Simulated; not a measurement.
# AuAsF3, PBE: a self-consistent calculation at fixed positions

Program: an electronic-structure code (development build), plane waves with its own PAW datasets. The cell is a known structure type with other elements put in, at an estimated volume. It was generated, and needn't be a real material.

## Input

Lengths are in Å, energies in eV and positions fractional. Keys for the starting density, mixing and convergence are left out.

```yaml
crystal:
  lattice:
    - [3.999348, 0.0, 0.0]
    - [0.0, 3.999348, 0.0]
    - [0.0, 0.0, 3.999348]
  atoms:
    - { symbol: Au, position: [0.0, 0.0, 0.0] }
    - { symbol: As, position: [0.5, 0.5, 0.5] }
    - { symbol: F, position: [0.5, 0.0, 0.0] }
    - { symbol: F, position: [0.0, 0.5, 0.0] }
    - { symbol: F, position: [0.0, 0.0, 0.5] }
kpoints:
  mp_grid: { grid: [5, 5, 5], shift: [0.0, 0.0, 0.0] }
magnetization:
  spin_polarized: false
scf:
  occupations: { method: fermi_dirac, width: 0.0308 }
  lower_state_search: "off"
hamiltonian:
  pseudopotentials: { kind: paw }
  xc: pbe
basis:
  ecutwfc: 420
```

## Result

- Free energy: -20421.3463 eV per cell, -4084.2693 eV per atom (its zero depends on the PAW datasets)
- Energy extrapolated to zero smearing: -20421.3357 eV per cell
- Valence electrons: 55
- k-points at the start of the run: 10
- Spin: not polarised

Electrons near each atom are the smooth valence density's integral over a sphere (radii in Å: Au 1.40, As 1.40, F 0.96). The spheres may overlap, only waves up to 11 Å⁻¹ are summed, and the values aren't ionic charges.

| Atom | Electrons |
|---|---|
| Au 1 | 18.43 |
| As 2 | 13.41 |
| F 3 | 6.77 |
| F 4 | 6.77 |
| F 5 | 6.77 |

Long-wave Fourier components of the smooth valence density, as its integral over the cell times exp(-iG·r), in electrons:

| h k l | d, Å | Re | Im |
|---|---|---|---|
| 0 0 1 | 3.999 | 8.60 | 0.00 |
| 0 1 0 | 3.999 | 8.60 | 0.00 |
| 1 0 0 | 3.999 | 8.60 | 0.00 |
| 0 1 1 | 2.828 | 15.3 | 0.00 |
| 0 1 -1 | 2.828 | 15.3 | 0.00 |
| 1 0 1 | 2.828 | 15.3 | 0.00 |
| 1 0 -1 | 2.828 | 15.3 | 0.00 |
| 1 1 0 | 2.828 | 15.3 | 0.00 |
| 1 -1 0 | 2.828 | 15.3 | 0.00 |
| 1 1 1 | 2.309 | -13.0 | 0.00 |
| 1 1 -1 | 2.309 | -13.0 | 0.00 |
| 1 -1 1 | 2.309 | -13.0 | 0.00 |
| 1 -1 -1 | 2.309 | -13.0 | 0.00 |
| 0 0 2 | 2.000 | 26.2 | 0.00 |

This state isn't known to be the ground state.
